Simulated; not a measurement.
# KRh3, r2SCAN with spin-orbit coupling: a self-consistent calculation at fixed positions

Program: an electronic-structure code (development build), plane waves with its own PAW datasets. The cell is a known structure type with other elements put in, then strained and with its atoms displaced. It was generated, and needn't be a real material.

## Input

Lengths are in Å, energies in eV and positions fractional. Keys for the starting density, mixing and convergence are left out.

```yaml
crystal:
  lattice:
    - [-0.042182, 4.345041, -0.016984]
    - [4.337972, -0.042182, -0.053574]
    - [2.202991, 2.168896, -4.474766]
  atoms:
    - { symbol: K, position: [0.959283, 0.002792, 0.02815] }
    - { symbol: Rh, position: [0.760531, 0.24257, 0.49437] }
    - { symbol: Rh, position: [0.242146, 0.726253, 0.512372] }
    - { symbol: Rh, position: [0.488135, 0.477629, 0.001312] }
kpoints:
  mp_grid: { grid: [5, 5, 4], shift: [0.0, 0.5, 0.0] }
magnetization:
  noncollinear: true
  spin_orbit: true
scf:
  occupations: { method: fermi_dirac }
hamiltonian:
  pseudopotentials: { kind: paw_fr }
  xc: r2scan
basis:
  ecutwfc: 500
```

## Result

- Free energy: -20762.2903 eV per cell, -5190.5726 eV per atom (its zero depends on the PAW datasets)
- Energy extrapolated to zero smearing: -20762.1684 eV per cell
- Valence electrons: 60
- k-points at the start of the run: 51
- Spin: spinor wavefunctions, with every site's spin moment under 0.01 μB

Electrons near each atom are the smooth valence density's integral over a sphere (radii in Å: K 1.40, Rh 1.40). The spheres may overlap, only waves up to 11 Å⁻¹ are summed, and the values aren't ionic charges.

| Atom | Electrons |
|---|---|
| K 1 | 8.05 |
| Rh 2 | 15.85 |
| Rh 3 | 15.85 |
| Rh 4 | 15.83 |

Long-wave Fourier components of the smooth valence density, as its integral over the cell times exp(-iG·r), in electrons:

| h k l | d, Å | Re | Im |
|---|---|---|---|
| 0 0 1 | 4.438 | -7.01 | -0.70 |
| 0 1 1 | 3.935 | -6.80 | -2.90 |
| 1 0 1 | 3.915 | -6.67 | -0.36 |
| 1 0 0 | 3.889 | -5.31 | 0.59 |
| 0 1 0 | 3.859 | -7.77 | -2.01 |
| 1 -1 0 | 3.100 | -5.90 | 3.00 |
| 1 1 1 | 3.039 | -5.89 | 1.07 |
| 1 -1 -1 | 2.556 | 31.2 | -0.25 |
| 1 1 2 | 2.535 | 31.3 | 2.18 |
| 1 -1 1 | 2.527 | 31.2 | -2.58 |
| 1 1 0 | 2.481 | 30.3 | 4.45 |
| 0 1 2 | 2.473 | -3.84 | -2.51 |
| 1 0 2 | 2.455 | -5.66 | -0.87 |
| 1 0 -1 | 2.436 | -6.98 | 0.92 |

A later search on this cell and these settings reached a lower state, so the state above isn't the ground state.
